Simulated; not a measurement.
# Pr5Co2Si6, PBE: a self-consistent calculation at fixed positions

Program: an electronic-structure code (development build), plane waves with its own PAW datasets. The cell is a known structure type with other elements put in, then strained and with its atoms displaced. It was generated, and needn't be a real material.

## Input

Lengths are in Å, energies in eV and positions fractional. Keys for the starting density, mixing and convergence are left out.

```yaml
crystal:
  lattice:
    - [2.947619, 4.956992, 0.008306]
    - [-2.902861, 4.931151, 0.034336]
    - [-0.054222, -3.258876, 9.042292]
  atoms:
    - { symbol: Pr, position: [0.414843, 0.420525, 0.246387] }
    - { symbol: Pr, position: [0.582349, 0.585424, 0.74183] }
    - { symbol: Pr, position: [0.000667, 0.013458, 0.011742] }
    - { symbol: Pr, position: [0.252245, 0.240075, 0.749779] }
    - { symbol: Pr, position: [0.760992, 0.739372, 0.246326] }
    - { symbol: Co, position: [0.109397, 0.131225, 0.362492] }
    - { symbol: Co, position: [0.875996, 0.874485, 0.634149] }
    - { symbol: Si, position: [0.824074, 0.173573, 0.50463] }
    - { symbol: Si, position: [0.518302, 0.813046, 0.496087] }
    - { symbol: Si, position: [0.155094, 0.500212, 0.513356] }
    - { symbol: Si, position: [0.156678, 0.845008, 0.501665] }
    - { symbol: Si, position: [0.489481, 0.160711, 0.499552] }
    - { symbol: Si, position: [0.81685, 0.50283, 0.494801] }
kpoints:
  mp_grid: { grid: [4, 4, 2], shift: [0.0, 0.0, 0.0] }
magnetization:
  spin_polarized: false
scf:
  occupations: { method: fermi_dirac }
  lower_state_search: "off"
hamiltonian:
  pseudopotentials: { kind: paw }
  xc: pbe
basis:
  ecutwfc: 420
```

## Result

- Free energy: -48725.8566 eV per cell, -3748.1428 eV per atom (its zero depends on the PAW datasets)
- Energy extrapolated to zero smearing: -48724.7988 eV per cell
- Valence electrons: 123
- k-points at the start of the run: 20
- Spin: not polarised

Electrons near each atom are the smooth valence density's integral over a sphere (radii in Å: Pr 1.40, Co 1.39, Si 1.40). The spheres may overlap, only waves up to 11 Å⁻¹ are summed, and the values aren't ionic charges.

| Atom | Electrons |
|---|---|
| Pr 1 | 10.57 |
| Pr 2 | 10.62 |
| Pr 3 | 10.33 |
| Pr 4 | 10.58 |
| Pr 5 | 10.57 |
| Co 6 | 17.27 |
| Co 7 | 17.43 |
| Si 8 | 5.15 |
| Si 9 | 5.25 |
| Si 10 | 5.09 |
| Si 11 | 4.97 |
| Si 12 | 5.06 |
| Si 13 | 5.43 |

Long-wave Fourier components of the smooth valence density, as its integral over the cell times exp(-iG·r), in electrons:

| h k l | d, Å | Re | Im |
|---|---|---|---|
| 0 0 1 | 9.056 | -31.1 | -0.87 |
| 1 0 0 | 4.967 | 16.1 | 1.38 |
| 0 1 0 | 4.942 | 13.8 | -0.74 |
| 1 1 -1 | 4.857 | 15.0 | 1.32 |
| 1 0 -1 | 4.743 | 0.56 | 0.64 |
| 0 1 -1 | 4.687 | 2.84 | -1.60 |
| 1 1 0 | 4.658 | 0.76 | -1.63 |
| 0 0 2 | 4.528 | -15.9 | -3.43 |
| 0 1 1 | 4.058 | -12.5 | -0.11 |
| 1 0 1 | 4.049 | -12.2 | -3.34 |
| 1 1 -2 | 3.981 | -13.0 | 0.64 |
| 1 0 -2 | 3.707 | -2.27 | 0.45 |
| 1 1 1 | 3.672 | -1.97 | -1.30 |
| 0 1 -2 | 3.664 | -3.33 | 0.10 |

This state isn't known to be the ground state.
